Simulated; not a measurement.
# Co4Se4, r2SCAN with spin-orbit coupling: a self-consistent calculation at fixed positions

Program: an electronic-structure code (development build), plane waves with its own PAW datasets. The cell is a known structure type with other elements put in, at an estimated volume. It was generated, and needn't be a real material.

## Input

Lengths are in Å, energies in eV and positions fractional. Keys for the starting density, mixing and convergence are left out.

```yaml
crystal:
  lattice:
    - [2.911777, 3.776542, 0.0]
    - [2.911777, -3.776542, 0.0]
    - [0.0, 0.0, 6.419752]
  atoms:
    - { symbol: Co, position: [0.0, 0.25, 0.4527], spin: 3, spin_axis: [0.6106, 0.79194, 0.0] }
    - { symbol: Co, position: [0.5, 0.75, 0.4527], spin: 3, spin_axis: [0.6106, 0.79194, 0.0] }
    - { symbol: Co, position: [0.0, 0.75, 0.5473], spin: 3, spin_axis: [0.6106, 0.79194, 0.0] }
    - { symbol: Co, position: [0.5, 0.25, 0.5473], spin: 3, spin_axis: [0.6106, 0.79194, 0.0] }
    - { symbol: Se, position: [0.25, 0.0, 0.2213] }
    - { symbol: Se, position: [0.75, 0.5, 0.2213] }
    - { symbol: Se, position: [0.25, 0.5, 0.7787] }
    - { symbol: Se, position: [0.75, 0.0, 0.7787] }
kpoints:
  mp_grid: { grid: [4, 4, 3], shift: [0.5, 0.5, 0.5] }
magnetization:
  noncollinear: true
  spin_orbit: true
scf:
  occupations: { method: fermi_dirac }
hamiltonian:
  pseudopotentials: { kind: paw_fr }
  xc: r2scan
basis:
  ecutwfc: 500
```

## Result

- Free energy: -42420.1478 eV per cell, -5302.5185 eV per atom (its zero depends on the PAW datasets)
- Energy extrapolated to zero smearing: -42420.0442 eV per cell
- Valence electrons: 132
- k-points at the start of the run: 16
- Spin: spinor wavefunctions
- Total spin moment of the cell: about (4.9, 6.3, 0.0) μB

Electrons near each atom are the smooth valence density's integral over a sphere (radii in Å: Co 1.39, Se 1.40). The spheres may overlap, only waves up to 11 Å⁻¹ are summed, and the values aren't ionic charges. The spin moments are the program's own, under a smooth weight round each atom that overlaps its neighbours', so an atom can show some of a neighbour's spin and they needn't add up to the total.

| Atom | Electrons | Spin moment (x, y, z), μB |
|---|---|---|
| Co 1 | 16.86 | 1.13, 1.47, 0.00 |
| Co 2 | 16.86 | 1.13, 1.47, 0.00 |
| Co 3 | 16.86 | 1.13, 1.47, 0.00 |
| Co 4 | 16.86 | 1.13, 1.47, 0.00 |
| Se 5 | 15.09 | 0.06, 0.08, 0.00 |
| Se 6 | 15.09 | 0.06, 0.08, 0.00 |
| Se 7 | 15.09 | 0.06, 0.08, 0.00 |
| Se 8 | 15.09 | 0.06, 0.08, 0.00 |

Long-wave Fourier components of the smooth valence density, as the integral over the cell of the density times exp(-iG·r), in electrons:

| h k l | d, Å | Re | Im |
|---|---|---|---|
| 0 0 1 | 6.420 | -49.8 | 0.00 |
| 1 -1 1 | 3.255 | -29.4 | 0.00 |
| 1 -1 -1 | 3.255 | 29.4 | 0.00 |
| 0 0 2 | 3.210 | 0.77 | 0.00 |
| 1 1 1 | 2.652 | -53.0 | 0.00 |
| 1 1 -1 | 2.652 | 53.0 | 0.00 |
| 1 -1 2 | 2.446 | -38.0 | 0.00 |
| 1 -1 -2 | 2.446 | 38.0 | 0.00 |
| 0 2 0 | 2.306 | -7.10 | 0.00 |
| 2 0 0 | 2.306 | 7.10 | 0.00 |
| 0 2 1 | 2.170 | 45.1 | 0.00 |
| 0 2 -1 | 2.170 | 45.1 | 0.00 |
| 2 0 1 | 2.170 | -45.1 | 0.00 |
| 2 0 -1 | 2.170 | -45.1 | 0.00 |

This state isn't known to be the ground state.
